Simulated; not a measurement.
# PdAg2I6, a composed functional: a self-consistent calculation at fixed positions

Program: an electronic-structure code (development build), plane waves with its own PAW datasets. The cell is a known structure type with other elements put in, at an estimated volume. It was generated, and needn't be a real material.

## Input

Lengths are in Å, energies in eV and positions fractional. Keys for the starting density, mixing and convergence are left out.

```yaml
crystal:
  lattice:
    - [7.39909743, 0.0, 0.0]
    - [-3.69954822, 6.40781142, 0.0]
    - [-3.69954822, 2.13593714, 6.27763278]
  atoms:
    - { symbol: Pd, position: [0.5, 0.5, 0.5001] }
    - { symbol: Ag, position: [0.7657, 0.2343, 0.297] }
    - { symbol: Ag, position: [0.2343, 0.7657, 0.703] }
    - { symbol: I, position: [0.37217, 0.26833, 0.25641] }
    - { symbol: I, position: [0.73167, 0.84743, 0.25641] }
    - { symbol: I, position: [0.15257, 0.62783, 0.25641] }
    - { symbol: I, position: [0.62783, 0.73167, 0.74359] }
    - { symbol: I, position: [0.26833, 0.15257, 0.74359] }
    - { symbol: I, position: [0.84743, 0.37217, 0.74359] }
kpoints:
  mp_grid: { grid: [3, 3, 3], shift: [0.0, 0.0, 0.0] }
magnetization:
  spin_polarized: false
scf:
  occupations: { method: methfessel_paxton, width: 0.0809 }
  lower_state_search: "off"
hamiltonian:
  pseudopotentials: { kind: paw }
  xc: { exchange: r2scan, correlation: pbesol }
basis:
  ecutwfc: 500
```

## Result

- Free energy: -67447.3400 eV per cell, -7494.1489 eV per atom (its zero depends on the PAW datasets)
- Energy extrapolated to zero smearing: -67447.3400 eV per cell
- Valence electrons: 158
- k-points at the start of the run: 14
- Spin: not polarised

Electrons near each atom are the smooth valence density's integral over a sphere (radii in Å: Pd 1.40, Ag 1.40, I 1.40). The spheres may overlap, only waves up to 11 Å⁻¹ are summed, and the values aren't ionic charges.

| Atom | Electrons |
|---|---|
| Pd 1 | 17.36 |
| Ag 2 | 17.86 |
| Ag 3 | 17.86 |
| I 4 | 15.08 |
| I 5 | 15.08 |
| I 6 | 15.08 |
| I 7 | 15.08 |
| I 8 | 15.08 |
| I 9 | 15.08 |

Long-wave Fourier components of the smooth valence density, as its integral over the cell times exp(-iG·r), in electrons:

| h k l | d, Å | Re | Im |
|---|---|---|---|
| 0 0 1 | 6.278 | -29.6 | 0.01 |
| 0 1 0 | 6.066 | -19.5 | 0.00 |
| 1 0 0 | 6.066 | -19.5 | 0.00 |
| 1 -1 -1 | 6.066 | -19.5 | -0.01 |
| 0 1 1 | 5.298 | -1.38 | -0.01 |
| 1 0 -1 | 5.298 | -1.38 | 0.01 |
| 1 -1 0 | 5.298 | -1.37 | 0.00 |
| 0 1 -1 | 3.794 | 27.2 | 0.01 |
| 1 0 1 | 3.794 | 27.2 | -0.01 |
| 1 -1 -2 | 3.794 | 27.2 | 0.02 |
| 1 1 0 | 3.700 | 10.6 | 0.00 |
| 1 -2 -1 | 3.700 | 10.6 | 0.01 |
| 2 -1 -1 | 3.700 | 10.6 | 0.01 |
| 0 1 2 | 3.247 | 4.44 | 0.02 |

This state isn't known to be the ground state.
